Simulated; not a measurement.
# O3FeSr2, LDA +U: a self-consistent calculation at fixed positions

Program: an electronic-structure code (development build), plane waves with its own PAW datasets. The cell is a known structure type with other elements put in, at an estimated volume. It was generated, and needn't be a real material.

## Input

Lengths are in Å, energies in eV and positions fractional. Keys for the starting density, mixing and convergence are left out.

```yaml
crystal:
  lattice:
    - [0.0, 3.492324, 0.0]
    - [3.932442, 0.0, 0.0]
    - [1.966221, 1.746162, -6.33878]
  atoms:
    - { symbol: O, position: [0.0, 0.5, 0.0] }
    - { symbol: Fe, position: [0.0, 0.0, 0.0] }
    - { symbol: O, position: [0.161, 0.161, 0.678] }
    - { symbol: O, position: [0.839, 0.839, 0.322] }
    - { symbol: Sr, position: [0.353, 0.353, 0.294] }
    - { symbol: Sr, position: [0.647, 0.647, 0.706] }
kpoints:
  mp_grid: { grid: [5, 5, 3], shift: [0.5, 0.0, 0.5] }
magnetization:
  spin_polarized: true
scf:
  occupations: { method: fermi_dirac }
hamiltonian:
  pseudopotentials: { kind: paw }
  xc: lda
  hubbard:
    projectors: all-electron-ortho-atomic
    sites:
      - { species: Fe, l: d, u_eff: 1.56 }
      - { species: O, l: p, u_eff: 0.0 }
    v: [{ species: [Fe, O], l: [d, p], v: 0.26, r_cut: 2.359 }]
basis:
  ecutwfc: 420
```

## Result

- Free energy: -12979.6997 eV per cell, -2163.2833 eV per atom (its zero depends on the PAW datasets)
- Energy extrapolated to zero smearing: -12979.6744 eV per cell
- Valence electrons: 54
- k-points at the start of the run: 38
- Spin: collinear
- Total spin moment of the cell: about 3.3 μB

Electrons near each atom are the smooth valence density's integral over a sphere (radii in Å: O 0.95, Fe 1.40, Sr 1.40). The spheres may overlap, only waves up to 11 Å⁻¹ are summed, and the values aren't ionic charges. The spin moments are the program's own, from other spheres that don't overlap.

| Atom | Electrons | Spin moment, μB |
|---|---|---|
| O 1 | 5.67 | 0.12 |
| Fe 2 | 15.84 | 2.79 |
| O 3 | 5.60 | 0.06 |
| O 4 | 5.60 | 0.06 |
| Sr 5 | 8.17 | 0.00 |
| Sr 6 | 8.17 | 0.00 |

Long-wave Fourier components of the smooth valence density, as its integral over the cell times exp(-iG·r), in electrons:

| h k l | d, Å | Re | Im |
|---|---|---|---|
| 0 0 1 | 6.339 | 10.9 | 0.00 |
| 0 1 0 | 3.756 | 5.86 | 0.00 |
| 0 1 1 | 3.756 | 5.86 | 0.00 |
| 1 0 0 | 3.367 | 15.5 | 0.00 |
| 1 0 1 | 3.367 | 15.5 | 0.00 |
| 0 0 2 | 3.169 | 2.06 | 0.00 |
| 0 1 2 | 2.879 | 6.22 | 0.00 |
| 0 1 -1 | 2.879 | 6.22 | 0.00 |
| 1 0 2 | 2.692 | 14.0 | 0.00 |
| 1 0 -1 | 2.692 | 14.0 | 0.00 |
| 1 1 1 | 2.611 | 22.2 | 0.00 |
| 1 -1 0 | 2.611 | 22.2 | 0.00 |
| 1 1 0 | 2.414 | 0.82 | 0.00 |
| 1 1 2 | 2.414 | 0.82 | 0.00 |

This state isn't known to be the ground state.
